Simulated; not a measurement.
# Au2Rb2Se2, BLYP: a self-consistent calculation at fixed positions

Program: an electronic-structure code (development build), plane waves with its own PAW datasets. The cell is strained, with displaced atoms. It was generated, and needn't be a real material.

## Input

Lengths are in Å, energies in eV and positions fractional. Keys for the starting density, mixing and convergence are left out.

```yaml
crystal:
  lattice:
    - [3.569111, 4.173874, 0.018274]
    - [3.318118, -3.969574, -0.032413]
    - [0.01406, -0.041027, -6.747126]
  atoms:
    - { symbol: Au, position: [0.998762, 0.980331, 0.94987] }
    - { symbol: Au, position: [0.012247, 0.003433, 0.515309] }
    - { symbol: Rb, position: [0.384779, 0.646601, 0.762806] }
    - { symbol: Rb, position: [0.60262, 0.349091, 0.255009] }
    - { symbol: Se, position: [0.799279, 0.196137, 0.731665] }
    - { symbol: Se, position: [0.189791, 0.798565, 0.25496] }
kpoints:
  mp_grid: { grid: [4, 4, 3], shift: [0.5, 0.0, 0.0] }
magnetization:
  spin_polarized: false
scf:
  occupations: { method: fermi_dirac }
  lower_state_search: "off"
hamiltonian:
  pseudopotentials: { kind: paw }
  xc: blyp
basis:
  ecutwfc: 420
```

## Result

- Free energy: -43875.4817 eV per cell, -7312.5803 eV per atom (its zero depends on the PAW datasets)
- Energy extrapolated to zero smearing: -43875.4817 eV per cell
- Valence electrons: 88
- k-points at the start of the run: 24
- Spin: not polarised

Electrons near each atom are the smooth valence density's integral over a sphere (radii in Å: Au 1.40, Rb 1.40, Se 1.40). The spheres may overlap, only waves up to 11 Å⁻¹ are summed, and the values aren't ionic charges.

| Atom | Electrons |
|---|---|
| Au 1 | 18.04 |
| Au 2 | 18.13 |
| Rb 3 | 7.48 |
| Rb 4 | 7.45 |
| Se 5 | 15.61 |
| Se 6 | 15.20 |

Long-wave Fourier components of the smooth valence density, as the integral over the cell of the density times exp(-iG·r), in electrons:

| h k l | d, Å | Re | Im |
|---|---|---|---|
| 0 0 1 | 6.747 | -2.56 | 6.79 |
| 1 0 0 | 5.415 | 31.5 | -1.24 |
| 0 1 0 | 5.101 | 32.7 | 1.69 |
| 1 0 -1 | 4.233 | 15.6 | -5.64 |
| 1 0 1 | 4.214 | -18.5 | 5.17 |
| 0 1 1 | 4.091 | 13.1 | 9.65 |
| 1 -1 0 | 4.066 | 7.87 | -2.84 |
| 0 1 -1 | 4.047 | -16.1 | -2.56 |
| 1 -1 -1 | 3.502 | 24.7 | -5.64 |
| 1 -1 1 | 3.463 | -23.1 | 4.08 |
| 1 1 0 | 3.439 | 58.6 | 2.11 |
| 0 0 2 | 3.373 | -9.74 | 4.26 |
| 1 1 1 | 3.070 | 0.26 | 7.33 |
| 1 1 -1 | 3.058 | -4.15 | -2.40 |

This state isn't known to be the ground state.
